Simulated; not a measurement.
# Ag2VPSi2Al3Dy2, PBE: a self-consistent calculation at fixed positions

Program: an electronic-structure code (development build), plane waves with its own PAW datasets. The cell is a stack of two films. It was generated, and needn't be a real material.

## Input

Lengths are in Å, energies in eV and positions fractional. Keys for the starting density, mixing and convergence are left out.

```yaml
crystal:
  lattice:
    - [4.901809, -0.038793, 0.024499]
    - [1.871014, -3.757186, 0.043961]
    - [0.053789, -0.099408, 10.819328]
  atoms:
    - { symbol: Ag, position: [0.166172, 0.555603, 0.272304] }
    - { symbol: Ag, position: [0.485093, 0.880075, 0.116087] }
    - { symbol: V, position: [0.170523, 0.532311, 0.037934] }
    - { symbol: P, position: [0.820751, 0.195067, 0.199098] }
    - { symbol: Si, position: [0.476055, 0.160106, 0.703427] }
    - { symbol: Si, position: [0.17966, 0.298471, 0.872298] }
    - { symbol: Al, position: [0.775634, 0.017983, 0.386848] }
    - { symbol: Al, position: [0.622201, 0.571883, 0.558524] }
    - { symbol: Dy, position: [0.601755, 0.599855, 0.897399] }
    - { symbol: Dy, position: [0.04169, 0.870754, 0.672237] }
    - { symbol: Al, position: [0.200574, 0.291101, 0.477392] }
kpoints:
  mp_grid: { grid: [4, 5, 2], shift: [0.5, 0.5, 0.5] }
magnetization:
  spin_polarized: false
scf:
  occupations: { method: fermi_dirac }
  lower_state_search: "off"
hamiltonian:
  pseudopotentials: { kind: paw }
  xc: pbe
basis:
  ecutwfc: 420
```

## Result

- Free energy: -42933.8461 eV per cell, -3903.0769 eV per atom (its zero depends on the PAW datasets)
- Energy extrapolated to zero smearing: -42933.1064 eV per cell
- Valence electrons: 113
- k-points at the start of the run: 20
- Spin: not polarised

Electrons near each atom are the smooth valence density's integral over a sphere (radii in Å: Ag 1.40, V 1.40, P 1.39, Si 1.40, Al 1.40, Dy 1.40). The spheres may overlap, only waves up to 11 Å⁻¹ are summed, and the values aren't ionic charges.

| Atom | Electrons |
|---|---|
| Ag 1 | 18.33 |
| Ag 2 | 18.25 |
| V 3 | 12.44 |
| P 4 | 4.53 |
| Si 5 | 3.75 |
| Si 6 | 4.10 |
| Al 7 | 2.39 |
| Al 8 | 2.16 |
| Dy 9 | 18.24 |
| Dy 10 | 18.21 |
| Al 11 | 2.23 |

Long-wave Fourier components of the smooth valence density, as its integral over the cell times exp(-iG·r), in electrons:

| h k l | d, Å | Re | Im |
|---|---|---|---|
| 0 0 1 | 10.818 | 25.3 | -4.30 |
| 0 0 2 | 5.409 | -10.8 | -14.5 |
| 1 0 0 | 4.371 | -0.37 | -17.2 |
| 1 0 1 | 4.053 | -35.7 | 4.34 |
| 1 0 -1 | 4.051 | -8.89 | -3.71 |
| 1 1 0 | 3.824 | 1.00 | 7.24 |
| 0 1 0 | 3.742 | -13.1 | 29.4 |
| 1 1 1 | 3.627 | -1.34 | 2.15 |
| 0 0 3 | 3.606 | 11.2 | 8.32 |
| 1 1 -1 | 3.583 | -21.3 | -33.9 |
| 0 1 1 | 3.556 | -15.7 | 18.2 |
| 0 1 -1 | 3.516 | -10.7 | 0.34 |
| 1 0 2 | 3.401 | -24.7 | -0.01 |
| 1 0 -2 | 3.398 | -4.38 | 13.3 |

This state isn't known to be the ground state.
